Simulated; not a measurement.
# Ce2Ni2, PBE: a self-consistent calculation at fixed positions

Program: an electronic-structure code (development build), plane waves with its own PAW datasets. The cell is a known structure type with other elements put in, at an estimated volume. It was generated, and needn't be a real material.

## Input

Lengths are in Å, energies in eV and positions fractional. Keys for the starting density, mixing and convergence are left out.

```yaml
crystal:
  lattice:
    - [3.81401593, 0.0, 0.0]
    - [1.90700846, -5.23190562, 0.0]
    - [0.0, 0.0, -4.26123947]
  atoms:
    - { symbol: Ce, position: [0.14, 0.72, 0.75], spin: 1, spin_axis: [0.0, 0.0, -1.0] }
    - { symbol: Ce, position: [0.86, 0.28, 0.25], spin: -1, spin_axis: [0.0, 0.0, -1.0] }
    - { symbol: Ni, position: [0.428, 0.144, 0.75], spin: 2, spin_axis: [0.0, 0.0, -1.0] }
    - { symbol: Ni, position: [0.572, 0.856, 0.25], spin: -2, spin_axis: [0.0, 0.0, -1.0] }
kpoints:
  mp_grid: { grid: [5, 4, 4], shift: [0.0, 0.0, 0.5] }
magnetization:
  noncollinear: true
  spin_orbit: false
scf:
  occupations: { method: gaussian, width: 0.0177 }
hamiltonian:
  pseudopotentials: { kind: paw }
  xc: pbe
basis:
  ecutwfc: 420
```

## Result

- Free energy: -24831.8221 eV per cell, -6207.9555 eV per atom (its zero depends on the PAW datasets)
- Energy extrapolated to zero smearing: -24831.8215 eV per cell
- Valence electrons: 60
- k-points at the start of the run: 80 (the crystal's symmetry wasn't imposed)
- Spin: spinor wavefunctions
- Total spin moment of the cell: about (0.0, 0.0, 1.5) μB

Electrons near each atom are the smooth valence density's integral over a sphere (radii in Å: Ce 1.40, Ni 1.38). The spheres may overlap, only waves up to 11 Å⁻¹ are summed, and the values aren't ionic charges. The spin moments are the program's own, under a smooth weight round each atom that overlaps its neighbours', so an atom can show some of a neighbour's spin and they needn't add up to the total.

| Atom | Electrons | Spin moment (x, y, z), μB |
|---|---|---|
| Ce 1 | 9.36 | 0.00, 0.00, 0.56 |
| Ce 2 | 9.36 | 0.00, 0.00, 0.56 |
| Ni 3 | 17.67 | 0.00, 0.00, -0.02 |
| Ni 4 | 17.67 | 0.00, 0.00, -0.02 |

Long-wave Fourier components of the smooth valence density, as its integral over the cell times exp(-iG·r), in electrons:

| h k l | d, Å | Re | Im |
|---|---|---|---|
| 0 1 0 | 5.232 | 17.0 | 0.00 |
| 1 1 0 | 3.583 | -18.9 | 0.00 |
| 1 0 0 | 3.583 | -18.9 | 0.00 |
| 0 1 1 | 3.304 | 12.0 | 0.00 |
| 0 1 -1 | 3.304 | -12.0 | 0.00 |
| 1 1 1 | 2.743 | -17.3 | 0.00 |
| 1 1 -1 | 2.743 | 17.3 | 0.00 |
| 1 0 1 | 2.743 | 17.3 | 0.00 |
| 1 0 -1 | 2.743 | -17.3 | 0.00 |
| 0 2 0 | 2.616 | -12.6 | 0.00 |
| 1 2 0 | 2.574 | -11.2 | 0.00 |
| 1 -1 0 | 2.574 | -11.2 | 0.00 |
| 0 2 1 | 2.229 | 23.7 | 0.00 |
| 0 2 -1 | 2.229 | -23.7 | 0.00 |

This state isn't known to be the ground state. An open f shell has many self-consistent states, and a run often ends in a higher one.
